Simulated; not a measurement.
# CoMn, PBE with spin-orbit coupling: a self-consistent calculation at fixed positions

Program: an electronic-structure code (development build), plane waves with its own PAW datasets. The cell is a known structure type with other elements put in, at an estimated volume, with no exact symmetry. It was generated, and needn't be a real material.

## Input

Lengths are in Å, energies in eV and positions fractional. Keys for the starting density, mixing and convergence are left out.

```yaml
crystal:
  lattice:
    - [2.78086178, 0.01984531, -0.09504107]
    - [-0.08124456, 2.92574221, -0.01881111]
    - [0.11779912, 0.0408406, 2.81834402]
  atoms:
    - { symbol: Co, position: [0.002348785, 0.973889545, 0.997155506], spin: 1.65, spin_axis: [0.0, 0.0, 1.0] }
    - { symbol: Mn, position: [0.493151055, 0.499677092, 0.494884204], spin: 2.48, spin_axis: [0.95499, 0.0, 0.29664] }
kpoints:
  mp_grid: { grid: [6, 6, 6], shift: [0.5, 0.0, 0.0] }
magnetization:
  noncollinear: true
  spin_orbit: true
scf:
  occupations: { method: fermi_dirac, width: 0.1158 }
hamiltonian:
  pseudopotentials: { kind: paw_fr }
  xc: pbe
basis:
  ecutwfc: 420
```

## Result

The moments were held by a constraint that the input above leaves out: spin_locking {"lock_directions": true}.

- Free energy: -9025.2107 eV per cell, -4512.6053 eV per atom (its zero depends on the PAW datasets)
- Energy extrapolated to zero smearing: -9025.1663 eV per cell
- Valence electrons: 32
- k-points at the start of the run: 216
- Spin: spinor wavefunctions
- Total spin moment of the cell: about (2.8, 0.0, 2.1) μB

Electrons near each atom are the smooth valence density's integral over a sphere (radii in Å: Co 1.39, Mn 1.40). The spheres may overlap, only waves up to 11 Å⁻¹ are summed, and the values aren't ionic charges. The spin moments are the program's own, under a smooth weight round each atom that overlaps its neighbours', so an atom can show some of a neighbour's spin and they needn't add up to the total.

| Atom | Electrons | Spin moment (x, y, z), μB |
|---|---|---|
| Co 1 | 16.98 | 0.10, 0.00, 1.22 |
| Mn 2 | 14.81 | 2.64, 0.00, 0.83 |

Long-wave Fourier components of the smooth valence density, as its integral over the cell times exp(-iG·r), in electrons:

| h k l | d, Å | Re | Im |
|---|---|---|---|
| 0 1 0 | 2.926 | 2.04 | 2.02 |
| 0 0 1 | 2.821 | 2.20 | -0.10 |
| 1 0 0 | 2.782 | 2.20 | -0.61 |
| 0 1 1 | 2.038 | 17.1 | 2.01 |
| 1 -1 0 | 2.037 | 17.1 | -1.41 |
| 0 1 -1 | 2.024 | 17.0 | 1.17 |
| 1 1 0 | 1.996 | 16.8 | 1.75 |
| 1 0 1 | 1.989 | 16.9 | 0.58 |
| 1 0 -1 | 1.973 | 16.7 | -0.23 |
| 1 -1 1 | 1.652 | 1.83 | -1.70 |
| 1 -1 -1 | 1.651 | 1.77 | -1.59 |
| 1 1 1 | 1.637 | 1.82 | 0.84 |
| 1 1 -1 | 1.621 | 1.84 | 0.94 |
| 0 2 0 | 1.463 | 11.5 | 2.22 |
